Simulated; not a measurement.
# Sn3Rh3Ho3, PBE +U: a self-consistent calculation at fixed positions

Program: an electronic-structure code (development build), plane waves with its own PAW datasets. The cell is strained, with displaced atoms. It was generated, and needn't be a real material.

## Input

Lengths are in Å, energies in eV and positions fractional. Keys for the starting density, mixing and convergence are left out.

```yaml
crystal:
  lattice:
    - [3.919101, 6.546987, 0.075121]
    - [-3.739932, 6.443543, 0.115787]
    - [-0.020325, 0.055089, 3.755279]
  atoms:
    - { symbol: Sn, position: [0.721779, 0.262532, 0.525266] }
    - { symbol: Sn, position: [0.280776, 0.976313, 0.526071] }
    - { symbol: Sn, position: [0.992591, 0.740041, 0.522601] }
    - { symbol: Rh, position: [0.022928, 0.018367, 0.961374], spin: 1.0 }
    - { symbol: Ho, position: [0.340051, 0.645186, 0.991613], spin: -4.0 }
    - { symbol: Ho, position: [0.600843, 0.98263, 0.997545], spin: 4.0 }
    - { symbol: Ho, position: [0.986044, 0.411893, 0.999177], spin: -4.0 }
    - { symbol: Rh, position: [0.338026, 0.333351, 0.490737], spin: 1.0 }
    - { symbol: Rh, position: [0.656176, 0.667126, 0.487741], spin: -1.0 }
kpoints:
  mp_grid: { grid: [3, 3, 5], shift: [0.0, 0.0, 0.0] }
magnetization:
  spin_polarized: true
scf:
  occupations: { method: fermi_dirac }
hamiltonian:
  pseudopotentials: { kind: paw }
  xc: pbe
  hubbard:
    projectors: all-electron-ortho-atomic
    sites:
      - { species: Ho, l: f, u_eff: 3.83 }
      - { species: Rh, l: d, u_eff: 1.09 }
basis:
  ecutwfc: 420
```

## Result

- Free energy: -71241.6525 eV per cell, -7915.7392 eV per atom (its zero depends on the PAW datasets)
- Energy extrapolated to zero smearing: -71241.5751 eV per cell
- Valence electrons: 156
- k-points at the start of the run: 23
- Spin: collinear
- Total spin moment of the cell: about -4.1 μB

Electrons near each atom are the smooth valence density's integral over a sphere (radii in Å: Sn 1.40, Rh 1.40, Ho 1.40). The spheres may overlap, only waves up to 11 Å⁻¹ are summed, and the values aren't ionic charges. The spin moments are the program's own, from other spheres that don't overlap.

| Atom | Electrons | Spin moment, μB |
|---|---|---|
| Sn 1 | 12.35 | 0.00 |
| Sn 2 | 12.60 | 0.00 |
| Sn 3 | 12.44 | 0.00 |
| Rh 4 | 16.55 | -0.01 |
| Ho 5 | 18.96 | -3.96 |
| Ho 6 | 18.85 | 3.96 |
| Ho 7 | 18.84 | -3.97 |
| Rh 8 | 16.28 | 0.02 |
| Rh 9 | 16.37 | 0.00 |

Long-wave Fourier components of the smooth valence density, as its integral over the cell times exp(-iG·r), in electrons:

| h k l | d, Å | Re | Im |
|---|---|---|---|
| 1 0 0 | 6.676 | -0.18 | -5.03 |
| 0 1 0 | 6.517 | 1.54 | 7.08 |
| 1 1 0 | 6.491 | -1.53 | -3.11 |
| 1 -1 0 | 3.828 | -5.24 | 10.7 |
| 2 1 0 | 3.813 | 11.0 | -21.1 |
| 0 0 1 | 3.754 | 4.39 | 6.97 |
| 1 2 0 | 3.724 | 9.69 | 6.52 |
| 2 0 0 | 3.338 | 6.07 | -0.82 |
| 1 1 1 | 3.292 | 5.11 | 1.47 |
| 0 1 1 | 3.288 | 8.56 | 7.19 |
| 1 0 1 | 3.280 | 14.3 | -0.31 |
| 1 0 -1 | 3.265 | 12.2 | -8.01 |
| 0 2 0 | 3.259 | 7.21 | 2.26 |
| 2 2 0 | 3.246 | 13.0 | -1.71 |

This state isn't known to be the ground state. An open f shell has many self-consistent states, and a run often ends in a higher one.
